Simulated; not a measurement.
# LuAg, PBE: a self-consistent calculation at fixed positions

Program: an electronic-structure code (development build), plane waves with its own PAW datasets. The cell is a known structure type with other elements put in, at an estimated volume. It was generated, and needn't be a real material.

## Input

Lengths are in Å, energies in eV and positions fractional. Keys for the starting density, mixing and convergence are left out.

```yaml
crystal:
  lattice:
    - [3.605648, 0.0, 0.0]
    - [0.0, 3.605648, 0.0]
    - [0.0, 0.0, 3.605648]
  atoms:
    - { symbol: Lu, position: [0.5, 0.5, 0.5] }
    - { symbol: Ag, position: [0.0, 0.0, 0.0] }
kpoints:
  mp_grid: { grid: [5, 5, 5], shift: [0.5, 0.5, 0.5] }
magnetization:
  spin_polarized: false
scf:
  occupations: { method: cold, width: 0.0153 }
  lower_state_search: "off"
hamiltonian:
  pseudopotentials: { kind: paw }
  xc: pbe
basis:
  ecutwfc: 420
```

## Result

- Free energy: -22323.5317 eV per cell, -11161.7658 eV per atom (its zero depends on the PAW datasets)
- Energy extrapolated to zero smearing: -22323.5315 eV per cell
- Valence electrons: 44
- k-points at the start of the run: 10
- Spin: not polarised

Electrons near each atom are the smooth valence density's integral over a sphere (radii in Å: Lu 1.40, Ag 1.40). The spheres may overlap, only waves up to 11 Å⁻¹ are summed, and the values aren't ionic charges.

| Atom | Electrons |
|---|---|
| Lu 1 | 22.76 |
| Ag 2 | 18.14 |

Long-wave Fourier components of the smooth valence density, as its integral over the cell times exp(-iG·r), in electrons:

| h k l | d, Å | Re | Im |
|---|---|---|---|
| 0 0 1 | 3.606 | -4.63 | 0.00 |
| 0 1 0 | 3.606 | -4.63 | 0.00 |
| 1 0 0 | 3.606 | -4.63 | 0.00 |
| 0 1 1 | 2.550 | 26.4 | 0.00 |
| 0 1 -1 | 2.550 | 26.4 | 0.00 |
| 1 0 1 | 2.550 | 26.4 | 0.00 |
| 1 0 -1 | 2.550 | 26.4 | 0.00 |
| 1 1 0 | 2.550 | 26.4 | 0.00 |
| 1 -1 0 | 2.550 | 26.4 | 0.00 |
| 1 1 1 | 2.082 | -4.42 | 0.00 |
| 1 1 -1 | 2.082 | -4.42 | 0.00 |
| 1 -1 1 | 2.082 | -4.42 | 0.00 |
| 1 -1 -1 | 2.082 | -4.42 | 0.00 |
| 0 0 2 | 1.803 | 18.3 | 0.00 |

This state isn't known to be the ground state.
